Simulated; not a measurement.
# Cs2O4N8C2, a composed functional: a self-consistent calculation at fixed positions

Program: an electronic-structure code (development build), plane waves with its own PAW datasets. The cell is disordered. It was generated, and needn't be a real material.

## Input

Lengths are in Å, energies in eV and positions fractional. Keys for the starting density, mixing and convergence are left out.

```yaml
crystal:
  lattice:
    - [6.076824, 0.13425, 1.122921]
    - [-0.204128, 6.348699, 0.461926]
    - [0.597619, 0.294248, 6.613317]
  atoms:
    - { symbol: Cs, position: [0.469285, 0.110672, 0.165182] }
    - { symbol: Cs, position: [0.166068, 0.443688, 0.686452] }
    - { symbol: O, position: [0.947107, 0.26487, 0.139864] }
    - { symbol: O, position: [0.929064, 0.094728, 0.388668] }
    - { symbol: O, position: [0.709338, 0.34968, 0.439958] }
    - { symbol: O, position: [0.630416, 0.448746, 0.781325] }
    - { symbol: "N", position: [0.724655, 0.545348, 0.008819] }
    - { symbol: "N", position: [0.578985, 0.757101, 0.852042] }
    - { symbol: "N", position: [0.596287, 0.101492, 0.630627] }
    - { symbol: "N", position: [0.886831, 0.038623, 0.682921] }
    - { symbol: "N", position: [0.133126, 0.888763, 0.981981] }
    - { symbol: "N", position: [0.065619, 0.783694, 0.348315] }
    - { symbol: "N", position: [0.848986, 0.832312, 0.927999] }
    - { symbol: "N", position: [0.360137, 0.884558, 0.714222] }
    - { symbol: C, position: [0.494928, 0.617933, 0.25548] }
    - { symbol: C, position: [0.270168, 0.61841, 0.082813] }
kpoints:
  mp_grid: { grid: [3, 3, 3], shift: [0.5, 0.0, 0.0] }
magnetization:
  spin_polarized: false
scf:
  occupations: { method: fermi_dirac, width: 0.127 }
  lower_state_search: "off"
hamiltonian:
  pseudopotentials: { kind: paw }
  xc: { exchange: { pbe: 0.61, rpw86: 0.39 }, correlation: pbe }
basis:
  ecutwfc: 420
```

## Result

- Free energy: -17203.4848 eV per cell, -1075.2178 eV per atom (its zero depends on the PAW datasets)
- Energy extrapolated to zero smearing: -17203.1640 eV per cell
- Valence electrons: 90
- k-points at the start of the run: 14
- Spin: not polarised

Electrons near each atom are the smooth valence density's integral over a sphere (radii in Å: Cs 1.40, O 0.95, N 1.02, C 1.06). The spheres may overlap, only waves up to 11 Å⁻¹ are summed, and the values aren't ionic charges.

| Atom | Electrons |
|---|---|
| Cs 1 | 6.71 |
| Cs 2 | 6.69 |
| O 3 | 5.22 |
| O 4 | 5.20 |
| O 5 | 5.19 |
| O 6 | 5.24 |
| N 7 | 4.29 |
| N 8 | 4.26 |
| N 9 | 4.21 |
| N 10 | 4.22 |
| N 11 | 4.24 |
| N 12 | 4.12 |
| N 13 | 4.30 |
| N 14 | 4.27 |
| C 15 | 3.04 |
| C 16 | 3.05 |

Long-wave Fourier components of the smooth valence density, as its integral over the cell times exp(-iG·r), in electrons:

| h k l | d, Å | Re | Im |
|---|---|---|---|
| 0 0 1 | 6.356 | 6.04 | 4.65 |
| 0 1 0 | 6.325 | 3.09 | -0.85 |
| 1 0 0 | 5.949 | 0.12 | 10.3 |
| 1 0 1 | 5.087 | -4.65 | -7.79 |
| 0 1 1 | 4.771 | -9.14 | 10.3 |
| 1 -1 0 | 4.396 | -3.35 | 0.06 |
| 1 1 0 | 4.273 | 16.0 | -3.93 |
| 0 1 -1 | 4.242 | 2.19 | 12.0 |
| 1 1 1 | 4.105 | -7.86 | -12.7 |
| 1 0 -1 | 3.853 | 0.46 | 5.01 |
| 1 -1 1 | 3.837 | 4.17 | -0.78 |
| 1 -1 -1 | 3.429 | 7.79 | -5.59 |
| 1 0 2 | 3.185 | -0.75 | 8.09 |
| 0 0 2 | 3.178 | -4.81 | -0.36 |

This state isn't known to be the ground state.
